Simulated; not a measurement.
# Pr2Co4Si4, PBE: a self-consistent calculation at fixed positions

Program: an electronic-structure code (development build), plane waves with its own PAW datasets. The cell is a known structure type with other elements put in, at an estimated volume. It was generated, and needn't be a real material.

## Input

Lengths are in Å, energies in eV and positions fractional. Keys for the starting density, mixing and convergence are left out.

```yaml
crystal:
  lattice:
    - [0.0, 3.91146931, 0.0]
    - [3.91146931, 0.0, 0.0]
    - [3.91146931, 3.91146931, -10.26870187]
  atoms:
    - { symbol: Pr, position: [0.0, 0.0, 0.0] }
    - { symbol: Pr, position: [0.0, 0.0, 0.5] }
    - { symbol: Co, position: [0.75, 0.25, 0.25] }
    - { symbol: Co, position: [0.75, 0.25, 0.75] }
    - { symbol: Co, position: [0.25, 0.75, 0.25] }
    - { symbol: Co, position: [0.25, 0.75, 0.75] }
    - { symbol: Si, position: [0.3807, 0.3807, 0.1193] }
    - { symbol: Si, position: [0.3807, 0.3807, 0.6193] }
    - { symbol: Si, position: [0.6193, 0.6193, 0.3807] }
    - { symbol: Si, position: [0.6193, 0.6193, 0.8807] }
kpoints:
  mp_grid: { grid: [5, 5, 2], shift: [0.0, 0.0, 0.5] }
magnetization:
  spin_polarized: true
scf:
  occupations: { method: gaussian, width: 0.06 }
hamiltonian:
  pseudopotentials: { kind: paw }
  xc: pbe
basis:
  ecutwfc: 420
```

## Result

- Free energy: -36923.8339 eV per cell, -3692.3834 eV per atom (its zero depends on the PAW datasets)
- Energy extrapolated to zero smearing: -36923.8209 eV per cell
- Valence electrons: 110
- k-points at the start of the run: 15
- Spin: collinear
- Total spin moment of the cell: about 4.1 μB

Electrons near each atom are the smooth valence density's integral over a sphere (radii in Å: Pr 1.40, Co 1.39, Si 1.40). The spheres may overlap, only waves up to 11 Å⁻¹ are summed, and the values aren't ionic charges. The spin moments are the program's own, from other spheres that don't overlap.

| Atom | Electrons | Spin moment, μB |
|---|---|---|
| Pr 1 | 10.53 | 1.92 |
| Pr 2 | 10.53 | 1.92 |
| Co 3 | 16.84 | -0.03 |
| Co 4 | 16.84 | -0.03 |
| Co 5 | 16.84 | -0.03 |
| Co 6 | 16.84 | -0.03 |
| Si 7 | 3.69 | 0.00 |
| Si 8 | 3.69 | 0.00 |
| Si 9 | 3.69 | 0.00 |
| Si 10 | 3.69 | 0.00 |

Long-wave Fourier components of the smooth valence density, as its integral over the cell times exp(-iG·r), in electrons:

| h k l | d, Å | Re | Im |
|---|---|---|---|
| 0 0 2 | 5.134 | -41.2 | 0.00 |
| 0 1 0 | 3.655 | 9.33 | 0.00 |
| 0 1 2 | 3.655 | 9.33 | 0.00 |
| 1 0 0 | 3.655 | 9.33 | 0.00 |
| 1 0 2 | 3.655 | 9.33 | 0.00 |
| 1 1 2 | 2.766 | -35.2 | 0.00 |
| 1 -1 0 | 2.766 | -35.2 | 0.00 |
| 0 1 4 | 2.576 | 10.3 | 0.00 |
| 0 1 -2 | 2.576 | 10.3 | 0.00 |
| 1 0 4 | 2.576 | 10.3 | 0.00 |
| 1 0 -2 | 2.576 | 10.3 | 0.00 |
| 0 0 4 | 2.567 | 52.0 | 0.00 |
| 1 1 0 | 2.435 | 52.3 | 0.00 |
| 1 1 4 | 2.435 | 52.3 | 0.00 |

This state isn't known to be the ground state. An open f shell has many self-consistent states, and a run often ends in a higher one.
